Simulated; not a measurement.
# La8Ni8Mg16, r2SCAN: a self-consistent calculation at fixed positions

Program: an electronic-structure code (development build), plane waves with its own PAW datasets. The cell is a slab in vacuum. It was generated, and needn't be a real material.

## Input

Lengths are in Å, energies in eV and positions fractional. Keys for the starting density, mixing and convergence are left out.

```yaml
crystal:
  lattice:
    - [4.288707, 0.0, 0.0]
    - [-0.40142, 8.300056, 0.0]
    - [0.0, 0.0, 32.032448]
  atoms:
    - { symbol: La, position: [0.683659, 0.243718, 0.081192] }
    - { symbol: La, position: [0.169794, 0.228228, 0.239828] }
    - { symbol: La, position: [0.671161, 0.19353, 0.402439] }
    - { symbol: La, position: [0.16994, 0.186755, 0.564052] }
    - { symbol: La, position: [0.685342, 0.737481, 0.040982] }
    - { symbol: La, position: [0.193739, 0.723603, 0.205512] }
    - { symbol: La, position: [0.676874, 0.707602, 0.362611] }
    - { symbol: La, position: [0.165948, 0.683988, 0.526361] }
    - { symbol: Ni, position: [0.18623, 0.232755, 0.153001] }
    - { symbol: Ni, position: [0.667192, 0.208145, 0.311121] }
    - { symbol: Ni, position: [0.16996, 0.191765, 0.47014] }
    - { symbol: Ni, position: [0.676777, 0.174571, 0.634143] }
    - { symbol: Ni, position: [0.67658, 0.733212, 0.131245] }
    - { symbol: Ni, position: [0.185258, 0.712901, 0.296014] }
    - { symbol: Ni, position: [0.67169, 0.697277, 0.461168] }
    - { symbol: Ni, position: [0.164087, 0.675782, 0.619741] }
    - { symbol: Mg, position: [0.188098, 0.040287, 0.009294] }
    - { symbol: Mg, position: [0.685703, 0.032216, 0.171755] }
    - { symbol: Mg, position: [0.156374, 0.012334, 0.335439] }
    - { symbol: Mg, position: [0.651883, 0.996528, 0.49901] }
    - { symbol: Mg, position: [0.175231, 0.532203, 0.110803] }
    - { symbol: Mg, position: [0.707089, 0.526249, 0.273414] }
    - { symbol: Mg, position: [0.182335, 0.515271, 0.435414] }
    - { symbol: Mg, position: [0.670198, 0.475559, 0.597511] }
    - { symbol: Mg, position: [0.193731, 0.957111, 0.10795] }
    - { symbol: Mg, position: [0.666585, 0.922668, 0.272966] }
    - { symbol: Mg, position: [0.176347, 0.90329, 0.433766] }
    - { symbol: Mg, position: [0.638107, 0.863132, 0.595221] }
    - { symbol: Mg, position: [0.180162, 0.442183, 0.01379] }
    - { symbol: Mg, position: [0.686092, 0.427132, 0.17446] }
    - { symbol: Mg, position: [0.177411, 0.40326, 0.336117] }
    - { symbol: Mg, position: [0.67436, 0.376534, 0.495499] }
kpoints:
  mp_grid: { grid: [4, 2, 1], shift: [0.5, 0.5, 0.0] }
magnetization:
  spin_polarized: false
scf:
  occupations: { method: fermi_dirac }
  lower_state_search: "off"
hamiltonian:
  pseudopotentials: { kind: paw }
  xc: r2scan
basis:
  ecutwfc: 500
```

## Result

- Free energy: -127701.0650 eV per cell, -3990.6583 eV per atom (its zero depends on the PAW datasets)
- Energy extrapolated to zero smearing: -127700.6567 eV per cell
- Valence electrons: 392
- k-points at the start of the run: 4
- Spin: not polarised

Electrons near each atom are the smooth valence density's integral over a sphere (radii in Å: La 1.40, Ni 1.38, Mg 1.40). The spheres may overlap, only waves up to 11 Å⁻¹ are summed, and the values aren't ionic charges.

| Atom | Electrons |
|---|---|
| La 1 | 8.18 |
| La 2 | 8.20 |
| La 3 | 8.19 |
| La 4 | 8.16 |
| La 5 | 8.15 |
| La 6 | 8.18 |
| La 7 | 8.20 |
| La 8 | 8.19 |
| Ni 9 | 17.55 |
| Ni 10 | 17.50 |
| Ni 11 | 17.50 |
| Ni 12 | 17.18 |
| Ni 13 | 17.43 |
| Ni 14 | 17.53 |
| Ni 15 | 17.48 |
| Ni 16 | 17.26 |
| Mg 17 | 8.77 |
| Mg 18 | 8.95 |
| Mg 19 | 8.97 |
| Mg 20 | 8.95 |
| Mg 21 | 8.96 |
| Mg 22 | 8.98 |
| Mg 23 | 8.94 |
| Mg 24 | 8.86 |
| Mg 25 | 8.94 |
| Mg 26 | 8.98 |
| Mg 27 | 8.96 |
| Mg 28 | 8.87 |
| Mg 29 | 8.81 |
| Mg 30 | 8.98 |
| Mg 31 | 8.93 |
| Mg 32 | 8.96 |

Long-wave Fourier components of the smooth valence density, as the integral over the cell of the density times exp(-iG·r), in electrons:

| h k l | d, Å | Re | Im |
|---|---|---|---|
| 0 0 1 | 32.032 | -85.7 | -147 |
| 0 0 2 | 16.016 | 34.5 | -63.4 |
| 0 0 3 | 10.678 | -9.77 | 1.71 |
| 0 1 0 | 8.300 | 0.76 | -1.43 |
| 0 1 1 | 8.035 | -1.74 | -1.60 |
| 0 1 -1 | 8.035 | 0.17 | -0.42 |
| 0 0 4 | 8.008 | -27.3 | -22.3 |
| 0 1 2 | 7.369 | 1.39 | 5.96 |
| 0 1 -2 | 7.369 | -1.22 | -0.27 |
| 0 1 3 | 6.553 | -0.06 | -1.01 |
| 0 1 -3 | 6.553 | 1.28 | 4.33 |
| 0 0 5 | 6.407 | -18.6 | -21.2 |
| 0 1 4 | 5.763 | 11.9 | 0.54 |
| 0 1 -4 | 5.763 | -9.89 | -4.66 |

This state isn't known to be the ground state. Spin polarisation was switched off, and a magnetic state may lie much lower.
